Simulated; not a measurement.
# Cu2O6Mo2, PBE: a self-consistent calculation at fixed positions

Program: an electronic-structure code (development build), plane waves with its own PAW datasets. The cell is a known structure type with other elements put in, at an estimated volume. It was generated, and needn't be a real material.

## Input

Lengths are in Å, energies in eV and positions fractional. Keys for the starting density, mixing and convergence are left out.

```yaml
crystal:
  lattice:
    - [2.560196, 4.434387, 0.0]
    - [-2.560196, 4.434387, 0.0]
    - [0.0, -2.956258, 4.840791]
  atoms:
    - { symbol: Cu, position: [0.14183, 0.14183, 0.42549] }
    - { symbol: Cu, position: [0.85817, 0.85817, 0.57451] }
    - { symbol: O, position: [0.44695, 0.71405, 0.2295] }
    - { symbol: O, position: [0.0685, 0.44695, 0.2295] }
    - { symbol: O, position: [0.71405, 0.0685, 0.2295] }
    - { symbol: O, position: [0.55305, 0.28595, 0.7705] }
    - { symbol: O, position: [0.9315, 0.55305, 0.7705] }
    - { symbol: O, position: [0.28595, 0.9315, 0.7705] }
    - { symbol: Mo, position: [0.35471, 0.35471, 0.06413] }
    - { symbol: Mo, position: [0.64529, 0.64529, 0.93587] }
kpoints:
  mp_grid: { grid: [4, 4, 4], shift: [0.0, 0.0, 0.5] }
magnetization:
  spin_polarized: false
scf:
  occupations: { method: gaussian, width: 0.0132 }
  lower_state_search: "off"
hamiltonian:
  pseudopotentials: { kind: paw }
  xc: pbe
basis:
  ecutwfc: 420
```

## Result

- Free energy: -26564.8474 eV per cell, -2656.4847 eV per atom (its zero depends on the PAW datasets)
- Energy extrapolated to zero smearing: -26564.8471 eV per cell
- Valence electrons: 102
- k-points at the start of the run: 12
- Spin: not polarised

Electrons near each atom are the smooth valence density's integral over a sphere (radii in Å: Cu 1.40, O 0.95, Mo 1.40). The spheres may overlap, only waves up to 11 Å⁻¹ are summed, and the values aren't ionic charges.

| Atom | Electrons |
|---|---|
| Cu 1 | 18.43 |
| Cu 2 | 18.43 |
| O 3 | 5.76 |
| O 4 | 5.76 |
| O 5 | 5.76 |
| O 6 | 5.76 |
| O 7 | 5.76 |
| O 8 | 5.76 |
| Mo 9 | 13.72 |
| Mo 10 | 13.72 |

Long-wave Fourier components of the smooth valence density, as its integral over the cell times exp(-iG·r), in electrons:

| h k l | d, Å | Re | Im |
|---|---|---|---|
| 0 0 1 | 4.841 | -6.42 | 0.00 |
| 1 1 -1 | 4.241 | 5.74 | 0.00 |
| 0 1 0 | 4.241 | 5.74 | 0.00 |
| 1 0 0 | 4.241 | 5.74 | 0.00 |
| 0 1 -1 | 3.784 | -13.9 | 0.00 |
| 1 0 -1 | 3.784 | -13.9 | 0.00 |
| 1 1 0 | 3.784 | -13.9 | 0.00 |
| 1 1 -2 | 2.809 | -36.5 | 0.00 |
| 0 1 1 | 2.809 | -36.5 | 0.00 |
| 1 0 1 | 2.809 | -36.5 | 0.00 |
| 1 2 -1 | 2.560 | 28.3 | 0.00 |
| 1 -1 0 | 2.560 | 28.3 | 0.00 |
| 2 1 -1 | 2.560 | 28.3 | 0.00 |
| 0 1 -2 | 2.430 | -3.39 | 0.00 |

This state isn't known to be the ground state.
